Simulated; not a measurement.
# F6Cs2MnK, r2SCAN: a self-consistent calculation at fixed positions

Program: an electronic-structure code (development build), plane waves with its own PAW datasets. The cell matches entry 1522260 of the Crystallography Open Database, at 0.983 times its volume per atom.

## Input

Lengths are in Å, energies in eV and positions fractional. Keys for the starting density, mixing and convergence are left out.

```yaml
crystal:
  lattice:
    - [0.0, 6.090454, 0.0]
    - [6.090454, 0.0, 0.0]
    - [3.045227, 3.045227, -4.464444]
  atoms:
    - { symbol: F, position: [0.218, 0.218, 0.564] }
    - { symbol: F, position: [0.782, 0.782, 0.436] }
    - { symbol: F, position: [0.21, 0.21, 0.0] }
    - { symbol: F, position: [0.21, 0.79, 0.0] }
    - { symbol: F, position: [0.79, 0.79, 0.0] }
    - { symbol: F, position: [0.79, 0.21, 0.0] }
    - { symbol: Cs, position: [0.25, 0.75, 0.5] }
    - { symbol: Cs, position: [0.75, 0.25, 0.5] }
    - { symbol: Mn, position: [0.0, 0.0, 0.0] }
    - { symbol: K, position: [0.5, 0.5, 0.0] }
kpoints:
  mp_grid: { grid: [4, 4, 4], shift: [0.0, 0.0, 0.5] }
magnetization:
  spin_polarized: false
scf:
  occupations: { method: fermi_dirac }
  lower_state_search: "off"
hamiltonian:
  pseudopotentials: { kind: paw }
  xc: r2scan
basis:
  ecutwfc: 500
```

## Result

- Free energy: -21687.1807 eV per cell, -2168.7181 eV per atom (its zero depends on the PAW datasets)
- Energy extrapolated to zero smearing: -21686.9976 eV per cell
- Valence electrons: 84
- k-points at the start of the run: 11
- Spin: not polarised

Electrons near each atom are the smooth valence density's integral over a sphere (radii in Å: F 0.96, Cs 1.40, Mn 1.40, K 1.40). The spheres may overlap, only waves up to 11 Å⁻¹ are summed, and the values aren't ionic charges.

| Atom | Electrons |
|---|---|
| F 1 | 6.75 |
| F 2 | 6.75 |
| F 3 | 6.78 |
| F 4 | 6.78 |
| F 5 | 6.78 |
| F 6 | 6.78 |
| Cs 7 | 6.71 |
| Cs 8 | 6.71 |
| Mn 9 | 16.24 |
| K 10 | 7.92 |

Long-wave Fourier components of the smooth valence density, as its integral over the cell times exp(-iG·r), in electrons:

| h k l | d, Å | Re | Im |
|---|---|---|---|
| 0 1 0 | 5.031 | 14.8 | 0.00 |
| 0 1 1 | 5.031 | 14.8 | 0.00 |
| 1 0 0 | 5.031 | 14.8 | 0.00 |
| 1 0 1 | 5.031 | 14.8 | 0.00 |
| 0 0 1 | 4.464 | 22.0 | 0.00 |
| 1 1 1 | 4.307 | 22.7 | 0.00 |
| 1 -1 0 | 4.307 | 22.7 | 0.00 |
| 1 1 0 | 3.099 | 13.0 | 0.00 |
| 1 1 2 | 3.099 | 13.0 | 0.00 |
| 1 -1 1 | 3.099 | 13.0 | 0.00 |
| 1 -1 -1 | 3.099 | 13.0 | 0.00 |
| 0 2 1 | 3.045 | 13.2 | 0.00 |
| 2 0 1 | 3.045 | 13.2 | 0.00 |
| 0 1 2 | 2.674 | 4.25 | 0.00 |

This state isn't known to be the ground state.
